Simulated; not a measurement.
# ClGe, LDA: a self-consistent calculation at fixed positions

Program: an electronic-structure code (development build), plane waves with its own PAW datasets. The cell is a known structure type with other elements put in, at an estimated volume. It was generated, and needn't be a real material.

## Input

Lengths are in Å, energies in eV and positions fractional. Keys for the starting density, mixing and convergence are left out.

```yaml
crystal:
  lattice:
    - [0.0, 3.859295, 0.0]
    - [3.859295, 0.0, 0.0]
    - [1.929647, 1.929647, -3.029261]
  atoms:
    - { symbol: Cl, position: [0.414, 0.414, 0.172] }
    - { symbol: Ge, position: [0.0, 0.0, 0.0] }
kpoints:
  mp_grid: { grid: [6, 6, 6], shift: [0.0, 0.0, 0.0] }
magnetization:
  spin_polarized: false
scf:
  occupations: { method: fermi_dirac }
  lower_state_search: "off"
hamiltonian:
  pseudopotentials: { kind: paw }
  xc: lda
basis:
  ecutwfc: 420
```

## Result

- Free energy: -5259.3346 eV per cell, -2629.6673 eV per atom (its zero depends on the PAW datasets)
- Energy extrapolated to zero smearing: -5259.3061 eV per cell
- Valence electrons: 21
- k-points at the start of the run: 30
- Spin: not polarised

Electrons near each atom are the smooth valence density's integral over a sphere (radii in Å: Cl 1.28, Ge 1.40). The spheres may overlap, only waves up to 11 Å⁻¹ are summed, and the values aren't ionic charges.

| Atom | Electrons |
|---|---|
| Cl 1 | 6.15 |
| Ge 2 | 12.49 |

Long-wave Fourier components of the smooth valence density, as its integral over the cell times exp(-iG·r), in electrons:

| h k l | d, Å | Re | Im |
|---|---|---|---|
| 0 1 1 | 3.255 | 6.72 | 1.95 |
| 1 0 1 | 3.255 | 6.72 | 1.95 |
| 0 1 0 | 3.255 | 6.72 | -1.95 |
| 1 0 0 | 3.255 | 6.72 | -1.95 |
| 0 0 1 | 3.029 | 11.3 | -3.13 |
| 1 1 1 | 2.729 | 12.1 | 0.00 |
| 1 -1 0 | 2.729 | 12.1 | 0.00 |
| 1 -1 1 | 2.027 | 8.08 | -1.30 |
| 1 -1 -1 | 2.027 | 8.08 | 1.30 |
| 1 1 2 | 2.027 | 8.08 | -1.30 |
| 1 1 0 | 2.027 | 8.08 | 1.30 |
| 0 2 1 | 1.930 | 8.33 | 0.00 |
| 2 0 1 | 1.930 | 8.33 | 0.00 |
| 0 1 2 | 1.789 | 6.72 | 0.86 |

This state isn't known to be the ground state.
